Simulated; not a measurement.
# OsNaO2, r2SCAN with spin-orbit coupling: a self-consistent calculation at fixed positions

Program: an electronic-structure code (development build), plane waves with its own PAW datasets. The cell is a known structure type with other elements put in, then strained and with its atoms displaced. It was generated, and needn't be a real material.

## Input

Lengths are in Å, energies in eV and positions fractional. Keys for the starting density, mixing and convergence are left out.

```yaml
crystal:
  lattice:
    - [1.549553, 2.690744, -0.001904]
    - [-1.554954, 2.693862, 0.002029]
    - [-0.005364, -1.794734, 5.646004]
  atoms:
    - { symbol: Os, position: [0.533513, 0.556394, 0.475349], spin: 2, spin_axis: [0.49905, 0.86658, -0.00061] }
    - { symbol: Na, position: [0.985706, 0.071118, 0.011164] }
    - { symbol: O, position: [0.303643, 0.227307, 0.709817] }
    - { symbol: O, position: [0.763458, 0.798358, 0.298614] }
kpoints:
  mp_grid: { grid: [7, 7, 3], shift: [0.0, 0.5, 0.0] }
magnetization:
  noncollinear: true
  spin_orbit: true
scf:
  occupations: { method: methfessel_paxton, width: 0.0862 }
hamiltonian:
  pseudopotentials: { kind: paw_fr }
  xc: r2scan
basis:
  ecutwfc: 500
```

## Result

- Free energy: -13996.5334 eV per cell, -3499.1334 eV per atom (its zero depends on the PAW datasets)
- Energy extrapolated to zero smearing: -13996.5334 eV per cell
- Valence electrons: 37
- k-points at the start of the run: 147
- Spin: spinor wavefunctions
- Total spin moment of the cell: about (0.5, 0.8, 0.0) μB

Electrons near each atom are the smooth valence density's integral over a sphere (radii in Å: Os 1.40, Na 1.40, O 0.95). The spheres may overlap, only waves up to 11 Å⁻¹ are summed, and the values aren't ionic charges. The spin moments are the program's own, under a smooth weight round each atom that overlaps its neighbours', so an atom can show some of a neighbour's spin and they needn't add up to the total.

| Atom | Electrons | Spin moment (x, y, z), μB |
|---|---|---|
| Os 1 | 15.06 | 0.31, 0.53, 0.01 |
| Na 2 | 8.41 | 0.00, 0.00, 0.00 |
| O 3 | 5.66 | 0.06, 0.10, 0.00 |
| O 4 | 5.82 | 0.08, 0.14, 0.00 |

Long-wave Fourier components of the smooth valence density, as its integral over the cell times exp(-iG·r), in electrons:

| h k l | d, Å | Re | Im |
|---|---|---|---|
| 0 0 1 | 5.646 | -8.24 | -2.48 |
| 0 0 2 | 2.823 | 7.07 | 2.09 |
| 0 1 0 | 2.659 | 0.03 | -0.14 |
| 1 1 -1 | 2.659 | 1.50 | 3.08 |
| 1 0 0 | 2.653 | -2.48 | 2.43 |
| 1 1 0 | 2.566 | 4.69 | -3.99 |
| 0 1 -1 | 2.564 | 4.48 | -5.62 |
| 1 0 -1 | 2.563 | 6.05 | -0.39 |
| 0 1 1 | 2.274 | 17.6 | -4.79 |
| 1 1 -2 | 2.272 | 15.9 | -7.71 |
| 1 0 1 | 2.267 | 18.9 | -1.84 |
| 1 1 1 | 2.108 | 1.98 | -0.70 |
| 1 0 -2 | 2.107 | 4.39 | 3.48 |
| 0 1 -2 | 2.105 | 2.85 | 1.79 |

This state isn't known to be the ground state.
